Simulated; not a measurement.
# W2Fe2O8, PBE +U: a self-consistent calculation at fixed positions

Program: an electronic-structure code (development build), plane waves with its own PAW datasets. The cell is strained, with displaced atoms. It was generated, and needn't be a real material.

## Input

Lengths are in Å, energies in eV and positions fractional. Keys for the starting density, mixing and convergence are left out.

```yaml
crystal:
  lattice:
    - [4.758267, 0.007184, 0.106033]
    - [0.008645, 5.79162, -0.000822]
    - [0.103881, -0.000725, 4.909412]
  atoms:
    - { symbol: W, position: [0.029146, 0.206611, 0.277528] }
    - { symbol: W, position: [0.00257, 0.851691, 0.726203] }
    - { symbol: Fe, position: [0.51421, 0.342654, 0.770567] }
    - { symbol: Fe, position: [0.510257, 0.698602, 0.264517] }
    - { symbol: O, position: [0.253981, 0.11306, 0.540696] }
    - { symbol: O, position: [0.802796, 0.11602, 0.933505] }
    - { symbol: O, position: [0.79463, 0.86106, 0.443626] }
    - { symbol: O, position: [0.176763, 0.903077, 0.094112] }
    - { symbol: O, position: [0.250357, 0.385694, 0.070377] }
    - { symbol: O, position: [0.73, 0.401057, 0.392707] }
    - { symbol: O, position: [0.77596, 0.59174, 0.868122] }
    - { symbol: O, position: [0.25881, 0.646334, 0.607968] }
kpoints:
  mp_grid: { grid: [4, 3, 4], shift: [0.5, 0.5, 0.0] }
magnetization:
  spin_polarized: true
scf:
  occupations: { method: fermi_dirac, width: 0.0954 }
hamiltonian:
  pseudopotentials: { kind: paw }
  xc: pbe
  hubbard:
    projectors: all-electron-ortho-atomic
    sites:
      - { species: Fe, l: d, u: 3.67, j: 0.63 }
      - { species: W, l: d, u: 3.61, j: 0.64 }
basis:
  ecutwfc: 420
```

## Result

- Free energy: -34260.4329 eV per cell, -2855.0361 eV per atom (its zero depends on the PAW datasets)
- Energy extrapolated to zero smearing: -34260.4322 eV per cell
- Valence electrons: 108
- k-points at the start of the run: 24
- Spin: collinear
- Total spin moment of the cell: about 0.0 μB

Electrons near each atom are the smooth valence density's integral over a sphere (radii in Å: W 1.40, Fe 1.40, O 0.95). The spheres may overlap, only waves up to 11 Å⁻¹ are summed, and the values aren't ionic charges. The spin moments are the program's own, from other spheres that don't overlap.

| Atom | Electrons | Spin moment, μB |
|---|---|---|
| W 1 | 13.44 | -0.02 |
| W 2 | 13.65 | 0.00 |
| Fe 3 | 15.67 | -3.21 |
| Fe 4 | 15.42 | 3.23 |
| O 5 | 5.86 | -0.01 |
| O 6 | 5.73 | -0.02 |
| O 7 | 5.91 | 0.02 |
| O 8 | 5.75 | 0.02 |
| O 9 | 5.83 | -0.01 |
| O 10 | 5.74 | 0.01 |
| O 11 | 5.70 | -0.02 |
| O 12 | 5.82 | 0.01 |

Long-wave Fourier components of the smooth valence density, as the integral over the cell of the density times exp(-iG·r), in electrons:

| h k l | d, Å | Re | Im |
|---|---|---|---|
| 0 1 0 | 5.792 | -2.93 | 0.57 |
| 0 0 1 | 4.906 | -3.44 | 0.41 |
| 1 0 0 | 4.755 | -1.40 | 0.13 |
| 0 1 -1 | 3.744 | -6.51 | -3.24 |
| 0 1 1 | 3.743 | 2.11 | -7.00 |
| 1 1 0 | 3.680 | 20.4 | -4.29 |
| 1 -1 0 | 3.670 | 23.3 | -2.90 |
| 1 0 1 | 3.491 | -2.46 | 0.13 |
| 1 0 -1 | 3.343 | 2.96 | 0.19 |
| 1 1 1 | 2.992 | -29.8 | 10.5 |
| 1 -1 1 | 2.987 | 28.2 | 0.61 |
| 1 1 -1 | 2.898 | 33.0 | -2.85 |
| 0 2 0 | 2.896 | -16.6 | 6.49 |
| 1 -1 -1 | 2.892 | -30.2 | 0.10 |

This state isn't known to be the ground state.
